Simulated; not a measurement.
# LuAs, a composed functional: a self-consistent calculation at fixed positions

Program: an electronic-structure code (development build), plane waves with its own PAW datasets. The cell is a known structure type with other elements put in, at an estimated volume. It was generated, and needn't be a real material.

## Input

Lengths are in Å, energies in eV and positions fractional. Keys for the starting density, mixing and convergence are left out.

```yaml
crystal:
  lattice:
    - [0.0, 2.905517, 2.905517]
    - [2.905517, 0.0, 2.905517]
    - [2.905517, 2.905517, 0.0]
  atoms:
    - { symbol: Lu, position: [0.0, 0.0, 0.0] }
    - { symbol: As, position: [0.5, 0.5, 0.5] }
kpoints:
  mp_grid: { grid: [5, 5, 5], shift: [0.0, 0.0, 0.0] }
magnetization:
  spin_polarized: false
scf:
  occupations: { method: fermi_dirac }
  lower_state_search: "off"
hamiltonian:
  pseudopotentials: { kind: paw }
  xc: { exchange: { slater: 0.59, rpw86: 0.41 }, correlation: lda }
basis:
  ecutwfc: 420
```

## Result

- Free energy: -19492.6659 eV per cell, -9746.3330 eV per atom (its zero depends on the PAW datasets)
- Energy extrapolated to zero smearing: -19492.6615 eV per cell
- Valence electrons: 40
- k-points at the start of the run: 10
- Spin: not polarised

Electrons near each atom are the smooth valence density's integral over a sphere (radii in Å: Lu 1.40, As 1.40). The spheres may overlap, only waves up to 11 Å⁻¹ are summed, and the values aren't ionic charges.

| Atom | Electrons |
|---|---|
| Lu 1 | 22.77 |
| As 2 | 14.24 |

Long-wave Fourier components of the smooth valence density, as its integral over the cell times exp(-iG·r), in electrons:

| h k l | d, Å | Re | Im |
|---|---|---|---|
| 0 0 1 | 3.355 | 7.32 | 0.00 |
| 0 1 0 | 3.355 | 7.32 | 0.00 |
| 1 0 0 | 3.355 | 7.32 | 0.00 |
| 1 1 1 | 3.355 | 7.32 | 0.00 |
| 0 1 1 | 2.905 | 26.8 | 0.00 |
| 1 0 1 | 2.905 | 26.8 | 0.00 |
| 1 1 0 | 2.905 | 26.8 | 0.00 |
| 0 1 -1 | 2.054 | 20.2 | 0.00 |
| 1 0 -1 | 2.054 | 20.2 | 0.00 |
| 1 1 2 | 2.054 | 20.2 | 0.00 |
| 1 2 1 | 2.054 | 20.2 | 0.00 |
| 1 -1 0 | 2.054 | 20.2 | 0.00 |
| 2 1 1 | 2.054 | 20.2 | 0.00 |
| 0 1 2 | 1.752 | 4.69 | 0.00 |

This state isn't known to be the ground state.
